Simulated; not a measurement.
# Ge4Ca2Be4, PBE: a self-consistent calculation at fixed positions

Program: an electronic-structure code (development build), plane waves with its own PAW datasets. The cell is a crystal's, with a point defect. It was generated, and needn't be a real material.

## Input

Lengths are in Å, energies in eV and positions fractional. Keys for the starting density, mixing and convergence are left out.

```yaml
crystal:
  lattice:
    - [3.910402, 0.056204, 0.096092]
    - [0.056204, 4.006702, -0.082903]
    - [0.237123, -0.204577, 9.909934]
  atoms:
    - { symbol: Ge, position: [0.268463, 0.243165, 0.369617] }
    - { symbol: Ge, position: [0.691196, 0.687427, 0.607289] }
    - { symbol: Ca, position: [0.263973, 0.258588, 0.748041] }
    - { symbol: Ca, position: [0.816237, 0.783119, 0.291719] }
    - { symbol: Be, position: [0.286659, 0.192556, 0.097197] }
    - { symbol: Be, position: [0.769488, 0.775627, 0.90596] }
    - { symbol: Ge, position: [0.729854, 0.225336, 0.021413] }
    - { symbol: Be, position: [0.277066, 0.785739, 0.006245] }
    - { symbol: Be, position: [0.756539, 0.214789, 0.521721] }
    - { symbol: Ge, position: [0.194521, 0.722488, 0.495731] }
kpoints:
  mp_grid: { grid: [5, 5, 2], shift: [0.5, 0.0, 0.0] }
magnetization:
  spin_polarized: false
scf:
  occupations: { method: fermi_dirac }
  lower_state_search: "off"
hamiltonian:
  pseudopotentials: { kind: paw }
  xc: pbe
basis:
  ecutwfc: 420
```

## Result

- Free energy: -21180.6026 eV per cell, -2118.0603 eV per atom (its zero depends on the PAW datasets)
- Energy extrapolated to zero smearing: -21180.5562 eV per cell
- Valence electrons: 84
- k-points at the start of the run: 26
- Spin: not polarised

Electrons near each atom are the smooth valence density's integral over a sphere (radii in Å: Ge 1.40, Ca 1.40, Be 1.31). The spheres may overlap, only waves up to 11 Å⁻¹ are summed, and the values aren't ionic charges.

| Atom | Electrons |
|---|---|
| Ge 1 | 13.35 |
| Ge 2 | 13.59 |
| Ca 3 | 8.52 |
| Ca 4 | 8.72 |
| Be 5 | 2.46 |
| Be 6 | 1.97 |
| Ge 7 | 13.32 |
| Be 8 | 1.98 |
| Be 9 | 2.29 |
| Ge 10 | 13.70 |

Long-wave Fourier components of the smooth valence density, as its integral over the cell times exp(-iG·r), in electrons:

| h k l | d, Å | Re | Im |
|---|---|---|---|
| 0 0 1 | 9.895 | -19.3 | -3.15 |
| 0 0 2 | 4.947 | 14.4 | 0.97 |
| 0 1 0 | 4.003 | -1.88 | -0.94 |
| 1 0 0 | 3.906 | -1.03 | -0.59 |
| 0 1 -1 | 3.767 | 9.94 | -16.5 |
| 1 0 1 | 3.696 | -3.89 | 12.3 |
| 0 1 1 | 3.657 | 3.10 | -26.2 |
| 1 0 -1 | 3.573 | -0.24 | 21.0 |
| 0 0 3 | 3.298 | 15.9 | -3.67 |
| 0 1 -2 | 3.178 | -12.9 | -0.21 |
| 1 0 2 | 3.142 | 18.0 | 8.56 |
| 0 1 2 | 3.049 | 9.94 | 7.86 |
| 1 0 -2 | 2.994 | -18.0 | -0.24 |
| 1 1 0 | 2.838 | -8.52 | 5.35 |

This state isn't known to be the ground state.
